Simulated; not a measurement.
# Yb4Pt4, r2SCAN: a self-consistent calculation at fixed positions

Program: an electronic-structure code (development build), plane waves with its own PAW datasets. The cell matches entry 1523928 of the Crystallography Open Database, at 1.024 times its volume per atom.

## Input

Lengths are in Å, energies in eV and positions fractional. Keys for the starting density, mixing and convergence are left out.

```yaml
crystal:
  lattice:
    - [6.86020776, 0.0, 0.0]
    - [0.0, 4.45182622, 0.0]
    - [0.0, 0.0, 5.53655562]
  atoms:
    - { symbol: Yb, position: [0.185, 0.25, 0.144], spin: 1.0 }
    - { symbol: Yb, position: [0.315, 0.75, 0.644], spin: 1.0 }
    - { symbol: Yb, position: [0.685, 0.25, 0.356], spin: 1.0 }
    - { symbol: Yb, position: [0.815, 0.75, 0.856], spin: 1.0 }
    - { symbol: Pt, position: [0.04, 0.25, 0.653] }
    - { symbol: Pt, position: [0.46, 0.75, 0.153] }
    - { symbol: Pt, position: [0.54, 0.25, 0.847] }
    - { symbol: Pt, position: [0.96, 0.75, 0.347] }
kpoints:
  mp_grid: { grid: [3, 4, 3], shift: [0.0, 0.0, 0.5] }
magnetization:
  spin_polarized: true
scf:
  occupations: { method: cold, width: 0.0197 }
hamiltonian:
  pseudopotentials: { kind: paw }
  xc: r2scan
basis:
  ecutwfc: 500
```

## Result

- Free energy: -105379.8635 eV per cell, -13172.4829 eV per atom (its zero depends on the PAW datasets)
- Energy extrapolated to zero smearing: -105379.8637 eV per cell
- Valence electrons: 168
- k-points at the start of the run: 12
- Spin: collinear
- Total spin moment of the cell: about 1.8 μB

Electrons near each atom are the smooth valence density's integral over a sphere (radii in Å: Yb 1.40, Pt 1.40). The spheres may overlap, only waves up to 11 Å⁻¹ are summed, and the values aren't ionic charges. The spin moments are the program's own, from other spheres that don't overlap.

| Atom | Electrons | Spin moment, μB |
|---|---|---|
| Yb 1 | 22.10 | 0.43 |
| Yb 2 | 22.10 | 0.43 |
| Yb 3 | 22.10 | 0.43 |
| Yb 4 | 22.10 | 0.43 |
| Pt 5 | 17.13 | 0.02 |
| Pt 6 | 17.13 | 0.02 |
| Pt 7 | 17.13 | 0.02 |
| Pt 8 | 17.13 | 0.02 |

Long-wave Fourier components of the smooth valence density, as its integral over the cell times exp(-iG·r), in electrons:

| h k l | d, Å | Re | Im |
|---|---|---|---|
| 1 0 1 | 4.309 | -12.0 | 0.00 |
| 1 0 -1 | 4.309 | -12.0 | 0.00 |
| 0 1 1 | 3.469 | -15.3 | 0.00 |
| 0 1 -1 | 3.469 | 15.3 | 0.00 |
| 2 0 0 | 3.430 | -5.50 | 0.00 |
| 1 1 1 | 3.096 | -31.5 | 0.00 |
| 1 1 -1 | 3.096 | -31.5 | 0.00 |
| 1 -1 1 | 3.096 | 31.5 | 0.00 |
| 1 -1 -1 | 3.096 | 31.5 | 0.00 |
| 2 0 1 | 2.916 | -20.2 | 0.00 |
| 2 0 -1 | 2.916 | 20.2 | 0.00 |
| 0 0 2 | 2.768 | -28.9 | 0.00 |
| 2 1 0 | 2.717 | -64.0 | 0.00 |
| 2 -1 0 | 2.717 | 64.0 | 0.00 |

A later search on this cell and these settings reached a state 1.6 meV per atom lower, so the state above isn't the ground state.
